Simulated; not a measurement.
# TiRb2Cl6, PBE: a self-consistent calculation at fixed positions

Program: an electronic-structure code (development build), plane waves with its own PAW datasets. The cell is disordered. It was generated, and needn't be a real material.

## Input

Lengths are in Å, energies in eV and positions fractional. Keys for the starting density, mixing and convergence are left out.

```yaml
crystal:
  lattice:
    - [6.900915, -0.828331, 0.411258]
    - [0.253875, 5.535036, -0.204247]
    - [0.866799, 1.16749, 6.850677]
  atoms:
    - { symbol: Ti, position: [0.810073, 0.887981, 0.796608] }
    - { symbol: Rb, position: [0.848721, 0.337258, 0.138652] }
    - { symbol: Rb, position: [0.336044, 0.074777, 0.714534] }
    - { symbol: Cl, position: [0.378678, 0.146599, 0.170926] }
    - { symbol: Cl, position: [0.761066, 0.404399, 0.679548] }
    - { symbol: Cl, position: [0.047121, 0.922537, 0.406991] }
    - { symbol: Cl, position: [0.102614, 0.478256, 0.477476] }
    - { symbol: Cl, position: [0.668498, 0.817273, 0.431057] }
    - { symbol: Cl, position: [0.258924, 0.708746, 0.143019] }
kpoints:
  mp_grid: { grid: [3, 4, 3], shift: [0.5, 0.5, 0.0] }
magnetization:
  spin_polarized: false
scf:
  occupations: { method: fermi_dirac, width: 0.0902 }
  lower_state_search: "off"
hamiltonian:
  pseudopotentials: { kind: paw }
  xc: pbe
basis:
  ecutwfc: 420
```

## Result

- Free energy: -15513.0318 eV per cell, -1723.6702 eV per atom (its zero depends on the PAW datasets)
- Energy extrapolated to zero smearing: -15512.8225 eV per cell
- Valence electrons: 72
- k-points at the start of the run: 18
- Spin: not polarised

Electrons near each atom are the smooth valence density's integral over a sphere (radii in Å: Ti 1.40, Rb 1.40, Cl 1.28). The spheres may overlap, only waves up to 11 Å⁻¹ are summed, and the values aren't ionic charges.

| Atom | Electrons |
|---|---|
| Ti 1 | 10.32 |
| Rb 2 | 7.46 |
| Rb 3 | 7.46 |
| Cl 4 | 6.12 |
| Cl 5 | 6.15 |
| Cl 6 | 6.15 |
| Cl 7 | 6.15 |
| Cl 8 | 6.16 |
| Cl 9 | 6.11 |

Long-wave Fourier components of the smooth valence density, as its integral over the cell times exp(-iG·r), in electrons:

| h k l | d, Å | Re | Im |
|---|---|---|---|
| 1 0 0 | 6.838 | 7.55 | 4.87 |
| 0 0 1 | 6.834 | -6.75 | -0.08 |
| 0 1 0 | 5.466 | 9.00 | 2.24 |
| 1 0 1 | 5.315 | -15.8 | -1.42 |
| 0 1 1 | 4.621 | -0.38 | 1.67 |
| 1 -1 0 | 4.493 | -2.94 | -4.70 |
| 1 0 -1 | 4.463 | 6.25 | 0.54 |
| 1 1 0 | 4.076 | -7.25 | 0.47 |
| 0 1 -1 | 3.986 | 1.31 | -9.70 |
| 1 1 1 | 3.888 | 2.71 | -6.13 |
| 1 -1 -1 | 3.772 | -6.94 | -9.91 |
| 1 -1 1 | 3.737 | -2.26 | 7.32 |
| 2 0 0 | 3.419 | -15.1 | 9.62 |
| 0 0 2 | 3.417 | -9.27 | -5.14 |

This state isn't known to be the ground state.
